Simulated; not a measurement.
# Cd2Te2Ag, r2SCAN: a self-consistent calculation at fixed positions

Program: an electronic-structure code (development build), plane waves with its own PAW datasets. The cell is a crystal's, with a point defect. It was generated, and needn't be a real material.

## Input

Lengths are in Å, energies in eV and positions fractional. Keys for the starting density, mixing and convergence are left out.

```yaml
crystal:
  lattice:
    - [-3.528345, -0.004781, 3.518249]
    - [3.531513, -0.002357, 3.521417]
    - [0.002424, 7.03732, -0.007138]
  atoms:
    - { symbol: Cd, position: [0.989532, 0.976558, 0.027606] }
    - { symbol: Cd, position: [0.486584, 0.492539, 0.520264] }
    - { symbol: Te, position: [0.025456, 0.515967, 0.21344] }
    - { symbol: Te, position: [0.516319, 0.925809, 0.706866] }
    - { symbol: Ag, position: [0.590627, 0.691947, 0.069465] }
kpoints:
  mp_grid: { grid: [4, 4, 3], shift: [0.0, 0.5, 0.5] }
magnetization:
  spin_polarized: false
scf:
  occupations: { method: cold, width: 0.2106 }
  lower_state_search: "off"
hamiltonian:
  pseudopotentials: { kind: paw }
  xc: r2scan
basis:
  ecutwfc: 500
```

## Result

- Free energy: -38129.1481 eV per cell, -7625.8296 eV per atom (its zero depends on the PAW datasets)
- Energy extrapolated to zero smearing: -38129.1467 eV per cell
- Valence electrons: 91
- k-points at the start of the run: 24
- Spin: not polarised

Electrons near each atom are the smooth valence density's integral over a sphere (radii in Å: Cd 1.40, Te 1.40, Ag 1.40). The spheres may overlap, only waves up to 11 Å⁻¹ are summed, and the values aren't ionic charges.

| Atom | Electrons |
|---|---|
| Cd 1 | 18.74 |
| Cd 2 | 18.69 |
| Te 3 | 14.19 |
| Te 4 | 14.15 |
| Ag 5 | 18.17 |

Long-wave Fourier components of the smooth valence density, as its integral over the cell times exp(-iG·r), in electrons:

| h k l | d, Å | Re | Im |
|---|---|---|---|
| 0 0 1 | 7.037 | 15.1 | -8.33 |
| 0 1 0 | 4.987 | -7.19 | 23.9 |
| 1 0 0 | 4.983 | -13.7 | 7.69 |
| 0 1 -1 | 4.071 | 18.2 | -4.43 |
| 1 0 -1 | 4.070 | 24.6 | 30.7 |
| 0 1 1 | 4.067 | 23.2 | 33.6 |
| 1 0 1 | 4.063 | 26.2 | -12.8 |
| 1 -1 0 | 3.530 | 21.1 | 14.1 |
| 1 1 0 | 3.520 | 5.91 | -9.63 |
| 0 0 2 | 3.519 | 18.5 | -29.7 |
| 1 -1 -1 | 3.156 | 10.9 | 7.65 |
| 1 -1 1 | 3.154 | 7.84 | 0.63 |
| 1 1 -1 | 3.151 | -3.20 | -9.88 |
| 1 1 1 | 3.146 | -1.80 | -8.00 |

This state isn't known to be the ground state.
